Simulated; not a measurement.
# Hg10Lu10Zn4Ag4F12, r2SCAN: a self-consistent calculation at fixed positions

Program: an electronic-structure code (development build), plane waves with its own PAW datasets. The cell is a stack of two films. It was generated, and needn't be a real material.

## Input

Lengths are in Å, energies in eV and positions fractional. Keys for the starting density, mixing and convergence are left out.

```yaml
crystal:
  lattice:
    - [3.670523, -0.105063, 0.124744]
    - [0.105063, -3.754481, -0.033874]
    - [1.688202, 0.458433, 51.821442]
  atoms:
    - { symbol: Hg, position: [0.279115, 0.618992, 0.016747] }
    - { symbol: Hg, position: [0.229226, 0.611817, 0.081288] }
    - { symbol: Hg, position: [0.238546, 0.600439, 0.148236] }
    - { symbol: Hg, position: [0.244774, 0.640744, 0.213386] }
    - { symbol: Hg, position: [0.269048, 0.598624, 0.28094] }
    - { symbol: Hg, position: [0.260154, 0.575573, 0.342204] }
    - { symbol: Hg, position: [0.260168, 0.600223, 0.412061] }
    - { symbol: Hg, position: [0.307643, 0.656608, 0.474861] }
    - { symbol: Hg, position: [0.249833, 0.600051, 0.544684] }
    - { symbol: Hg, position: [0.278061, 0.640927, 0.609989] }
    - { symbol: Lu, position: [0.779718, 0.147678, 0.048841] }
    - { symbol: Lu, position: [0.74858, 0.06642, 0.113431] }
    - { symbol: Lu, position: [0.801017, 0.123807, 0.182618] }
    - { symbol: Lu, position: [0.789752, 0.121338, 0.247508] }
    - { symbol: Lu, position: [0.787507, 0.143961, 0.31542] }
    - { symbol: Lu, position: [0.761815, 0.106079, 0.379821] }
    - { symbol: Lu, position: [0.764103, 0.060366, 0.444709] }
    - { symbol: Lu, position: [0.765364, 0.150327, 0.509914] }
    - { symbol: Lu, position: [0.853545, 0.09634, 0.574582] }
    - { symbol: Lu, position: [0.774625, 0.095617, 0.642922] }
    - { symbol: Zn, position: [0.687457, 0.16897, 0.689066] }
    - { symbol: Zn, position: [0.654377, 0.169522, 0.771554] }
    - { symbol: Zn, position: [0.675255, 0.152806, 0.850586] }
    - { symbol: Zn, position: [0.703099, 0.173243, 0.934722] }
    - { symbol: Ag, position: [0.124586, 0.68928, 0.730604] }
    - { symbol: Ag, position: [0.209011, 0.658325, 0.813639] }
    - { symbol: Ag, position: [0.186527, 0.679662, 0.892647] }
    - { symbol: Ag, position: [0.194193, 0.62116, 0.977221] }
    - { symbol: F, position: [0.208846, 0.158646, 0.68575] }
    - { symbol: F, position: [0.200235, 0.155734, 0.769912] }
    - { symbol: F, position: [0.197614, 0.15133, 0.853697] }
    - { symbol: F, position: [0.196699, 0.16296, 0.935167] }
    - { symbol: F, position: [0.648166, 0.183313, 0.730144] }
    - { symbol: F, position: [0.641634, 0.181977, 0.813319] }
    - { symbol: F, position: [0.722272, 0.160673, 0.897125] }
    - { symbol: F, position: [0.709141, 0.178086, 0.978243] }
    - { symbol: F, position: [0.732064, 0.677906, 0.687705] }
    - { symbol: F, position: [0.68091, 0.662814, 0.769051] }
    - { symbol: F, position: [0.637647, 0.638186, 0.85618] }
    - { symbol: F, position: [0.672747, 0.637802, 0.934213] }
kpoints:
  mp_grid: { grid: [5, 5, 1], shift: [0.0, 0.0, 0.0] }
magnetization:
  spin_polarized: false
scf:
  occupations: { method: fermi_dirac, width: 0.1319 }
  lower_state_search: "off"
hamiltonian:
  pseudopotentials: { kind: paw }
  xc: r2scan
basis:
  ecutwfc: 500
```

## Result

- Free energy: -339155.6003 eV per cell, -8478.8900 eV per atom (its zero depends on the PAW datasets)
- Energy extrapolated to zero smearing: -339155.1388 eV per cell
- Valence electrons: 658
- k-points at the start of the run: 13
- Spin: not polarised

Electrons near each atom are the smooth valence density's integral over a sphere (radii in Å: Hg 1.40, Lu 1.40, Zn 1.40, Ag 1.40, F 0.96). The spheres may overlap, only waves up to 11 Å⁻¹ are summed, and the values aren't ionic charges.

| Atom | Electrons |
|---|---|
| Hg 1 | 19.11 |
| Hg 2 | 18.79 |
| Hg 3 | 18.73 |
| Hg 4 | 18.78 |
| Hg 5 | 18.74 |
| Hg 6 | 18.81 |
| Hg 7 | 18.78 |
| Hg 8 | 18.80 |
| Hg 9 | 18.81 |
| Hg 10 | 18.74 |
| Lu 11 | 22.80 |
| Lu 12 | 22.80 |
| Lu 13 | 22.82 |
| Lu 14 | 22.79 |
| Lu 15 | 22.89 |
| Lu 16 | 22.77 |
| Lu 17 | 22.88 |
| Lu 18 | 22.78 |
| Lu 19 | 22.85 |
| Lu 20 | 22.87 |
| Zn 21 | 12.61 |
| Zn 22 | 12.69 |
| Zn 23 | 12.56 |
| Zn 24 | 12.79 |
| Ag 25 | 17.77 |
| Ag 26 | 17.80 |
| Ag 27 | 17.76 |
| Ag 28 | 18.38 |
| F 29 | 6.82 |
| F 30 | 6.87 |
| F 31 | 6.84 |
| F 32 | 6.83 |
| F 33 | 6.72 |
| F 34 | 6.75 |
| F 35 | 6.73 |
| F 36 | 6.67 |
| F 37 | 6.79 |
| F 38 | 6.80 |
| F 39 | 6.80 |
| F 40 | 6.83 |

Long-wave Fourier components of the smooth valence density, as its integral over the cell times exp(-iG·r), in electrons:

| h k l | d, Å | Re | Im |
|---|---|---|---|
| 0 0 1 | 51.726 | -7.42 | -16.4 |
| 0 0 2 | 25.863 | 3.35 | 0.74 |
| 0 0 3 | 17.242 | -6.56 | -1.40 |
| 0 0 4 | 12.931 | -1.87 | -7.98 |
| 0 0 5 | 10.345 | -0.86 | -1.68 |
| 0 0 6 | 8.621 | -7.07 | -2.69 |
| 0 0 7 | 7.389 | 0.27 | -9.56 |
| 0 0 8 | 6.466 | -10.9 | 7.05 |
| 0 0 9 | 5.747 | 2.50 | 7.25 |
| 0 0 10 | 5.173 | -6.23 | -6.38 |
| 0 0 11 | 4.702 | -1.31 | -4.36 |
| 0 0 12 | 4.311 | 1.00 | 2.81 |
| 0 0 13 | 3.979 | -2.44 | -7.93 |
| 0 1 0 | 3.749 | 34.3 | -31.1 |

This state isn't known to be the ground state.
